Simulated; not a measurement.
# BaCu, HSE06: a self-consistent calculation at fixed positions

Program: an electronic-structure code (development build), plane waves with its own PAW datasets. The cell is a known structure type with other elements put in, at an estimated volume. It was generated, and needn't be a real material.

## Input

Lengths are in Å, energies in eV and positions fractional. Keys for the starting density, mixing and convergence are left out.

```yaml
crystal:
  lattice:
    - [0.0, 3.07103789, 3.07103789]
    - [3.07103789, 0.0, 3.07103789]
    - [3.07103789, 3.07103789, 0.0]
  atoms:
    - { symbol: Ba, position: [0.0, 0.0, 0.0] }
    - { symbol: Cu, position: [0.5, 0.5, 0.5], spin: 1.0 }
kpoints:
  mp_grid: { grid: [3, 3, 3], shift: [0, 0, 0] }
magnetization:
  spin_polarized: true
scf:
  occupations: { method: fermi_dirac }
hamiltonian:
  pseudopotentials: { kind: paw }
  xc: hse06
basis:
  ecutwfc: 420
```

## Result

The hybrid ran on the mesh above. Its free energy and density were then corrected to a 5×5×5 mesh, by adding the change that a PBE run showed between the two meshes.

- Free energy: -12577.9507 eV per cell, -6288.9753 eV per atom (its zero depends on the PAW datasets)
- Valence electrons: 29
- k-points at the start of the run: 4
- Spin: collinear
- Total spin moment of the cell: about 0.4 μB

Electrons near each atom are the smooth valence density's integral over a sphere (radii in Å: Ba 1.40, Cu 1.40). The spheres may overlap, only waves up to 11 Å⁻¹ are summed, and the values aren't ionic charges. The spin moments are the program's own, from other spheres that don't overlap.

| Atom | Electrons | Spin moment, μB |
|---|---|---|
| Ba 1 | 7.34 | 0.07 |
| Cu 2 | 18.43 | 0.09 |

Long-wave Fourier components of the smooth valence density, as its integral over the cell times exp(-iG·r), in electrons:

| h k l | d, Å | Re | Im |
|---|---|---|---|
| 0 0 1 | 3.546 | -11.2 | 0.00 |
| 0 1 0 | 3.546 | -11.2 | 0.00 |
| 1 0 0 | 3.546 | -11.2 | 0.00 |
| 1 1 1 | 3.546 | -11.2 | 0.00 |
| 0 1 1 | 3.071 | 18.4 | 0.00 |
| 1 0 1 | 3.071 | 18.4 | 0.00 |
| 1 1 0 | 3.071 | 18.4 | 0.00 |
| 0 1 -1 | 2.172 | 13.6 | 0.00 |
| 1 0 -1 | 2.172 | 13.6 | 0.00 |
| 1 1 2 | 2.172 | 13.6 | 0.00 |
| 1 -1 0 | 2.172 | 13.6 | 0.00 |
| 1 2 1 | 2.172 | 13.6 | 0.00 |
| 2 1 1 | 2.172 | 13.6 | 0.00 |
| 0 1 2 | 1.852 | -10.1 | 0.00 |

This state isn't known to be the ground state.
